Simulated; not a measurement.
# MnMg7F16, r2SCAN: a self-consistent calculation at fixed positions

Program: an electronic-structure code (development build), plane waves with its own PAW datasets. The cell is a crystal's, with a point defect. It was generated, and needn't be a real material.

## Input

Lengths are in Å, energies in eV and positions fractional. Keys for the starting density, mixing and convergence are left out.

```yaml
crystal:
  lattice:
    - [4.66367795, 4.66367795, 0.0]
    - [-4.66367795, 4.66367795, 0.0]
    - [0.0, 0.0, 6.1560549]
  atoms:
    - { symbol: Mn, position: [0.0, 0.0, 0.0], spin: 3.0 }
    - { symbol: Mg, position: [0.0, 0.0, 0.5] }
    - { symbol: Mg, position: [0.5, 0.5, 0.0] }
    - { symbol: Mg, position: [0.5, 0.5, 0.5] }
    - { symbol: Mg, position: [0.5, 0.0, 0.25] }
    - { symbol: Mg, position: [0.5, 0.0, 0.75] }
    - { symbol: Mg, position: [0.0, 0.5, 0.25] }
    - { symbol: Mg, position: [0.0, 0.5, 0.75] }
    - { symbol: F, position: [0.304, 0.0, 0.0] }
    - { symbol: F, position: [0.304, 0.0, 0.5] }
    - { symbol: F, position: [0.804, 0.5, 0.0] }
    - { symbol: F, position: [0.804, 0.5, 0.5] }
    - { symbol: F, position: [0.696, 0.0, 0.0] }
    - { symbol: F, position: [0.696, 0.0, 0.5] }
    - { symbol: F, position: [0.196, 0.5, 0.0] }
    - { symbol: F, position: [0.196, 0.5, 0.5] }
    - { symbol: F, position: [0.5, 0.696, 0.25] }
    - { symbol: F, position: [0.5, 0.696, 0.75] }
    - { symbol: F, position: [0.0, 0.196, 0.25] }
    - { symbol: F, position: [0.0, 0.196, 0.75] }
    - { symbol: F, position: [0.5, 0.304, 0.25] }
    - { symbol: F, position: [0.5, 0.304, 0.75] }
    - { symbol: F, position: [0.0, 0.804, 0.25] }
    - { symbol: F, position: [0.0, 0.804, 0.75] }
kpoints:
  mp_grid: { grid: [3, 3, 3], shift: [0.0, 0.0, 0.0] }
magnetization:
  spin_polarized: true
scf:
  occupations: { method: gaussian, width: 0.0103 }
hamiltonian:
  pseudopotentials: { kind: paw }
  xc: r2scan
basis:
  ecutwfc: 500
total_charge: 2
```

## Result

- Free energy: -30394.7756 eV per cell, -1266.4490 eV per atom (its zero depends on the PAW datasets)
- Energy extrapolated to zero smearing: -30394.7753 eV per cell
- Valence electrons: 195
- k-points at the start of the run: 8
- Spin: collinear
- Total spin moment of the cell: about 3.0 μB

Electrons near each atom are the smooth valence density's integral over a sphere (radii in Å: Mn 1.40, Mg 1.40, F 0.96). The spheres may overlap, only waves up to 11 Å⁻¹ are summed, and the values aren't ionic charges. The spin moments are the program's own, from other spheres that don't overlap.

| Atom | Electrons | Spin moment, μB |
|---|---|---|
| Mn 1 | 14.26 | 3.12 |
| Mg 2 | 9.67 | 0.00 |
| Mg 3 | 9.69 | 0.00 |
| Mg 4 | 9.68 | 0.00 |
| Mg 5 | 9.67 | 0.00 |
| Mg 6 | 9.67 | 0.00 |
| Mg 7 | 9.67 | 0.00 |
| Mg 8 | 9.67 | 0.00 |
| F 9 | 6.73 | -0.01 |
| F 10 | 6.77 | -0.02 |
| F 11 | 6.77 | -0.02 |
| F 12 | 6.76 | -0.04 |
| F 13 | 6.73 | -0.01 |
| F 14 | 6.77 | -0.02 |
| F 15 | 6.77 | -0.02 |
| F 16 | 6.76 | -0.04 |
| F 17 | 6.76 | -0.05 |
| F 18 | 6.76 | -0.05 |
| F 19 | 6.72 | -0.03 |
| F 20 | 6.72 | -0.03 |
| F 21 | 6.76 | -0.05 |
| F 22 | 6.76 | -0.05 |
| F 23 | 6.72 | -0.03 |
| F 24 | 6.72 | -0.03 |

Long-wave Fourier components of the smooth valence density, as its integral over the cell times exp(-iG·r), in electrons:

| h k l | d, Å | Re | Im |
|---|---|---|---|
| 0 1 0 | 6.595 | 4.05 | 0.00 |
| 1 0 0 | 6.595 | 4.00 | 0.00 |
| 0 0 1 | 6.156 | 4.14 | 0.00 |
| 1 1 0 | 4.664 | 3.86 | 0.00 |
| 1 -1 0 | 4.664 | 3.86 | 0.00 |
| 0 1 1 | 4.500 | 3.60 | 0.00 |
| 0 1 -1 | 4.500 | 3.60 | 0.00 |
| 1 0 1 | 4.500 | 3.97 | 0.00 |
| 1 0 -1 | 4.500 | 3.97 | 0.00 |
| 1 1 1 | 3.717 | 3.54 | 0.00 |
| 1 1 -1 | 3.717 | 3.54 | 0.00 |
| 1 -1 1 | 3.717 | 3.54 | 0.00 |
| 1 -1 -1 | 3.717 | 3.54 | 0.00 |
| 0 2 0 | 3.298 | 72.1 | 0.00 |

This state isn't known to be the ground state.
